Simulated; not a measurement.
# Dy2Co4, PBE: a self-consistent calculation at fixed positions

Program: an electronic-structure code (development build), plane waves with its own PAW datasets. The cell matches entry 1540854 of the Crystallography Open Database, at 0.989 times its volume per atom.

## Input

Lengths are in Å, energies in eV and positions fractional. Keys for the starting density, mixing and convergence are left out.

```yaml
crystal:
  lattice:
    - [0.0, 3.5816145, 3.5816145]
    - [3.5816145, 0.0, 3.5816145]
    - [3.5816145, 3.5816145, 0.0]
  atoms:
    - { symbol: Dy, position: [0.0, 0.0, 0.0], spin: 5.0 }
    - { symbol: Dy, position: [0.25, 0.25, 0.25], spin: 5.0 }
    - { symbol: Co, position: [0.625, 0.625, 0.625], spin: 3.0 }
    - { symbol: Co, position: [0.125, 0.625, 0.625], spin: 3.0 }
    - { symbol: Co, position: [0.625, 0.625, 0.125], spin: 3.0 }
    - { symbol: Co, position: [0.625, 0.125, 0.625], spin: 3.0 }
kpoints:
  mp_grid: { grid: [4, 4, 4], shift: [0.0, 0.0, 0.0] }
magnetization:
  spin_polarized: true
scf:
  occupations: { method: gaussian, width: 0.0257 }
hamiltonian:
  pseudopotentials: { kind: paw }
  xc: pbe
basis:
  ecutwfc: 420
```

## Result

- Free energy: -41716.2522 eV per cell, -6952.7087 eV per atom (its zero depends on the PAW datasets)
- Energy extrapolated to zero smearing: -41716.2500 eV per cell
- Valence electrons: 108
- k-points at the start of the run: 36 (the crystal's symmetry wasn't imposed)
- Spin: collinear
- Total spin moment of the cell: about 13.7 μB

Electrons near each atom are the smooth valence density's integral over a sphere (radii in Å: Dy 1.40, Co 1.39). The spheres may overlap, only waves up to 11 Å⁻¹ are summed, and the values aren't ionic charges. The spin moments are the program's own, from other spheres that don't overlap.

| Atom | Electrons | Spin moment, μB |
|---|---|---|
| Dy 1 | 18.01 | 4.59 |
| Dy 2 | 18.01 | 4.59 |
| Co 3 | 16.79 | 1.27 |
| Co 4 | 16.79 | 1.27 |
| Co 5 | 16.79 | 1.27 |
| Co 6 | 16.79 | 1.27 |

Long-wave Fourier components of the smooth valence density, as its integral over the cell times exp(-iG·r), in electrons:

| h k l | d, Å | Re | Im |
|---|---|---|---|
| 0 0 1 | 4.136 | -5.11 | 5.11 |
| 0 1 0 | 4.136 | -5.12 | 5.12 |
| 1 0 0 | 4.136 | -5.12 | 5.12 |
| 1 1 1 | 4.136 | -5.12 | -5.12 |
| 0 1 -1 | 2.533 | 21.9 | 0.00 |
| 1 0 -1 | 2.533 | 21.9 | 0.00 |
| 1 1 2 | 2.533 | 21.9 | 0.00 |
| 1 -1 0 | 2.533 | 21.9 | 0.00 |
| 1 2 1 | 2.533 | 21.9 | 0.00 |
| 2 1 1 | 2.533 | 21.9 | 0.00 |
| 0 1 2 | 2.160 | 23.7 | 23.7 |
| 0 2 1 | 2.160 | 23.7 | 23.7 |
| 1 0 2 | 2.160 | 23.7 | 23.7 |
| 1 1 -1 | 2.160 | 23.7 | -23.7 |

This state isn't known to be the ground state. An open f shell has many self-consistent states, and a run often ends in a higher one.
